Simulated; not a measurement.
# N2Cd2S8Li4, r2SCAN: a self-consistent calculation at fixed positions

Program: an electronic-structure code (development build), plane waves with its own PAW datasets. The cell is a known structure type with other elements put in, at an estimated volume, with no exact symmetry. It was generated, and needn't be a real material.

## Input

Lengths are in Å, energies in eV and positions fractional. Keys for the starting density, mixing and convergence are left out.

```yaml
crystal:
  lattice:
    - [7.74874521, -0.01296138, 0.08395069]
    - [-0.01135397, 6.73316182, -0.03089712]
    - [0.0684711, -0.02876925, 6.25949607]
  atoms:
    - { symbol: "N", position: [0.505363, 0.164013, 0.79414] }
    - { symbol: "N", position: [0.007346, 0.836777, 0.314998] }
    - { symbol: Cd, position: [0.488873, 0.842151, 0.299844] }
    - { symbol: Cd, position: [0.01108, 0.189324, 0.804235] }
    - { symbol: S, position: [0.49327, 0.185002, 0.154831] }
    - { symbol: S, position: [0.987103, 0.806303, 0.672508] }
    - { symbol: S, position: [0.499224, 0.84345, 0.707846] }
    - { symbol: S, position: [0.011524, 0.157732, 0.179218] }
    - { symbol: S, position: [0.267213, 0.340255, 0.683027] }
    - { symbol: S, position: [0.234594, 0.661252, 0.176779] }
    - { symbol: S, position: [0.753317, 0.349366, 0.681572] }
    - { symbol: S, position: [0.748434, 0.650471, 0.160478] }
    - { symbol: Li, position: [0.246845, 0.330329, 0.324582] }
    - { symbol: Li, position: [0.264246, 0.679969, 0.807181] }
    - { symbol: Li, position: [0.734128, 0.32891, 0.303661] }
    - { symbol: Li, position: [0.740729, 0.671414, 0.812144] }
kpoints:
  mp_grid: { grid: [3, 3, 3], shift: [0.5, 0.5, 0.0] }
magnetization:
  spin_polarized: false
scf:
  occupations: { method: fermi_dirac }
  lower_state_search: "off"
hamiltonian:
  pseudopotentials: { kind: paw }
  xc: r2scan
basis:
  ecutwfc: 500
```

## Result

- Free energy: -25371.7682 eV per cell, -1585.7355 eV per atom (its zero depends on the PAW datasets)
- Energy extrapolated to zero smearing: -25371.6316 eV per cell
- Valence electrons: 110
- k-points at the start of the run: 14
- Spin: not polarised

Electrons near each atom are the smooth valence density's integral over a sphere (radii in Å: N 1.02, Cd 1.40, S 1.32, Li 1.40). The spheres may overlap, only waves up to 11 Å⁻¹ are summed, and the values aren't ionic charges.

| Atom | Electrons |
|---|---|
| N 1 | 4.21 |
| N 2 | 4.18 |
| Cd 3 | 18.80 |
| Cd 4 | 18.93 |
| S 5 | 5.17 |
| S 6 | 5.09 |
| S 7 | 5.19 |
| S 8 | 5.18 |
| S 9 | 5.23 |
| S 10 | 5.17 |
| S 11 | 5.17 |
| S 12 | 5.14 |
| Li 13 | 3.10 |
| Li 14 | 3.11 |
| Li 15 | 2.99 |
| Li 16 | 3.35 |

Long-wave Fourier components of the smooth valence density, as its integral over the cell times exp(-iG·r), in electrons:

| h k l | d, Å | Re | Im |
|---|---|---|---|
| 1 0 0 | 7.747 | -0.61 | -2.75 |
| 0 1 0 | 6.733 | 14.6 | -1.45 |
| 0 0 1 | 6.258 | 1.89 | 1.06 |
| 1 -1 0 | 5.090 | -2.43 | 19.6 |
| 1 1 0 | 5.074 | -3.53 | -23.3 |
| 1 0 1 | 4.921 | 5.64 | 22.9 |
| 1 0 -1 | 4.817 | 7.85 | -22.0 |
| 0 1 -1 | 4.605 | -26.4 | -6.05 |
| 0 1 1 | 4.563 | 25.1 | -11.6 |
| 1 -1 1 | 3.990 | 1.94 | 12.1 |
| 1 1 1 | 3.956 | 3.31 | 4.62 |
| 1 1 -1 | 3.927 | 1.45 | -8.66 |
| 1 -1 -1 | 3.909 | 5.66 | -9.76 |
| 2 0 0 | 3.874 | 29.2 | -0.38 |

This state isn't known to be the ground state.
